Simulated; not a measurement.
# Mn2O2, a composed functional: a self-consistent calculation at fixed positions

Program: an electronic-structure code (development build), plane waves with its own PAW datasets. The cell is a known structure type with other elements put in, at an estimated volume. It was generated, and needn't be a real material.

## Input

Lengths are in Å, energies in eV and positions fractional. Keys for the starting density, mixing and convergence are left out.

```yaml
crystal:
  lattice:
    - [2.001786, 2.001786, 4.003572]
    - [-2.001786, 2.001786, 0.0]
    - [2.001786, 2.001786, 0.0]
  atoms:
    - { symbol: Mn, position: [0.0, 0.0, 0.0], spin: 4.5 }
    - { symbol: Mn, position: [0.5, 0.5, 0.0], spin: 4.5 }
    - { symbol: O, position: [0.0, 0.5, 0.5] }
    - { symbol: O, position: [0.5, 0.0, 0.5] }
kpoints:
  mp_grid: { grid: [5, 6, 8], shift: [0.0, 0.0, 0.0] }
magnetization:
  spin_polarized: true
scf:
  occupations: { method: fermi_dirac }
hamiltonian:
  pseudopotentials: { kind: paw }
  xc: { exchange: { pbe: 0.19, slater: 0.81 }, correlation: pbe }
basis:
  ecutwfc: 420
```

## Result

- Free energy: -8763.1271 eV per cell, -2190.7818 eV per atom (its zero depends on the PAW datasets)
- Energy extrapolated to zero smearing: -8763.0799 eV per cell
- Valence electrons: 42
- k-points at the start of the run: 84
- Spin: collinear
- Total spin moment of the cell: about 6.7 μB

Electrons near each atom are the smooth valence density's integral over a sphere (radii in Å: Mn 1.40, O 0.95). The spheres may overlap, only waves up to 11 Å⁻¹ are summed, and the values aren't ionic charges. The spin moments are the program's own, from other spheres that don't overlap.

| Atom | Electrons | Spin moment, μB |
|---|---|---|
| Mn 1 | 15.51 | 2.83 |
| Mn 2 | 15.51 | 2.83 |
| O 3 | 5.82 | 0.14 |
| O 4 | 5.82 | 0.14 |

Long-wave Fourier components of the smooth valence density, as its integral over the cell times exp(-iG·r), in electrons:

| h k l | d, Å | Re | Im |
|---|---|---|---|
| 0 0 1 | 2.312 | 10.2 | 0.00 |
| 1 1 0 | 2.312 | 10.2 | 0.00 |
| 1 -1 0 | 2.312 | 10.2 | 0.00 |
| 2 0 1 | 2.312 | 10.2 | 0.00 |
| 1 1 1 | 2.002 | 21.0 | 0.00 |
| 1 -1 1 | 2.002 | 21.0 | 0.00 |
| 2 0 0 | 2.002 | 21.0 | 0.00 |
| 0 2 0 | 1.415 | 12.6 | 0.00 |
| 1 1 -1 | 1.415 | 12.6 | 0.00 |
| 1 -1 -1 | 1.415 | 12.6 | 0.00 |
| 2 0 2 | 1.415 | 12.6 | 0.00 |
| 3 1 1 | 1.415 | 12.6 | 0.00 |
| 3 -1 1 | 1.415 | 12.6 | 0.00 |
| 0 2 1 | 1.207 | 4.91 | 0.00 |

This state isn't known to be the ground state.
